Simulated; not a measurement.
# Fe2S2, ωPBEh: a self-consistent calculation at fixed positions

Program: an electronic-structure code (development build), plane waves with its own PAW datasets. The cell is a known structure type with other elements put in, then strained and with its atoms displaced. It was generated, and needn't be a real material.

## Input

Lengths are in Å, energies in eV and positions fractional. Keys for the starting density, mixing and convergence are left out.

```yaml
crystal:
  lattice:
    - [3.610668, -0.01976, 0.015371]
    - [-0.01976, 3.641822, 0.001453]
    - [0.022494, 0.002126, 5.269972]
  atoms:
    - { symbol: Fe, position: [0.968572, 0.056764, 0.007854], spin: 4.0 }
    - { symbol: Fe, position: [0.494212, 0.532616, 0.994696], spin: -4.0 }
    - { symbol: S, position: [0.053468, 0.48646, 0.249221] }
    - { symbol: S, position: [0.483224, 0.04436, 0.731295] }
kpoints:
  mp_grid: { grid: [5, 5, 4], shift: [0, 0, 0] }
magnetization:
  spin_polarized: true
scf:
  occupations: { method: fermi_dirac, width: 0.0104 }
hamiltonian:
  pseudopotentials: { kind: paw }
  xc: wpbeh
basis:
  ecutwfc: 420
```

## Result

- Free energy: -10767.0756 eV per cell, -2691.7689 eV per atom (its zero depends on the PAW datasets)
- Energy extrapolated to zero smearing: -10767.0756 eV per cell
- Valence electrons: 44
- k-points at the start of the run: 51
- Spin: collinear
- Total spin moment of the cell: about 0.0 μB

Electrons near each atom are the smooth valence density's integral over a sphere (radii in Å: Fe 1.40, S 1.32). The spheres may overlap, only waves up to 11 Å⁻¹ are summed, and the values aren't ionic charges. The spin moments are the program's own, from other spheres that don't overlap.

| Atom | Electrons | Spin moment, μB |
|---|---|---|
| Fe 1 | 16.14 | 2.77 |
| Fe 2 | 16.13 | -2.81 |
| S 3 | 5.78 | 0.01 |
| S 4 | 5.54 | -0.01 |

Long-wave Fourier components of the smooth valence density, as the integral over the cell of the density times exp(-iG·r), in electrons:

| h k l | d, Å | Re | Im |
|---|---|---|---|
| 0 0 1 | 5.270 | 27.6 | -0.23 |
| 0 1 0 | 3.642 | -0.66 | -3.12 |
| 1 0 0 | 3.610 | -0.41 | 0.50 |
| 0 1 1 | 2.997 | -0.58 | 2.63 |
| 0 1 -1 | 2.995 | -1.03 | -5.89 |
| 1 0 1 | 2.990 | -0.37 | -4.20 |
| 1 0 -1 | 2.967 | 0.54 | 7.73 |
| 0 0 2 | 2.635 | 16.9 | -0.84 |
| 1 -1 0 | 2.578 | 15.3 | 8.06 |
| 1 1 0 | 2.550 | 16.7 | -2.58 |
| 1 -1 1 | 2.321 | 18.9 | 7.33 |
| 1 -1 -1 | 2.311 | 16.2 | 7.53 |
| 1 1 1 | 2.301 | 19.0 | -3.30 |
| 1 1 -1 | 2.289 | 18.7 | -2.95 |

This state isn't known to be the ground state. A hybrid can settle in a wrong state on a partly filled d or f shell, so these values are doubtful.
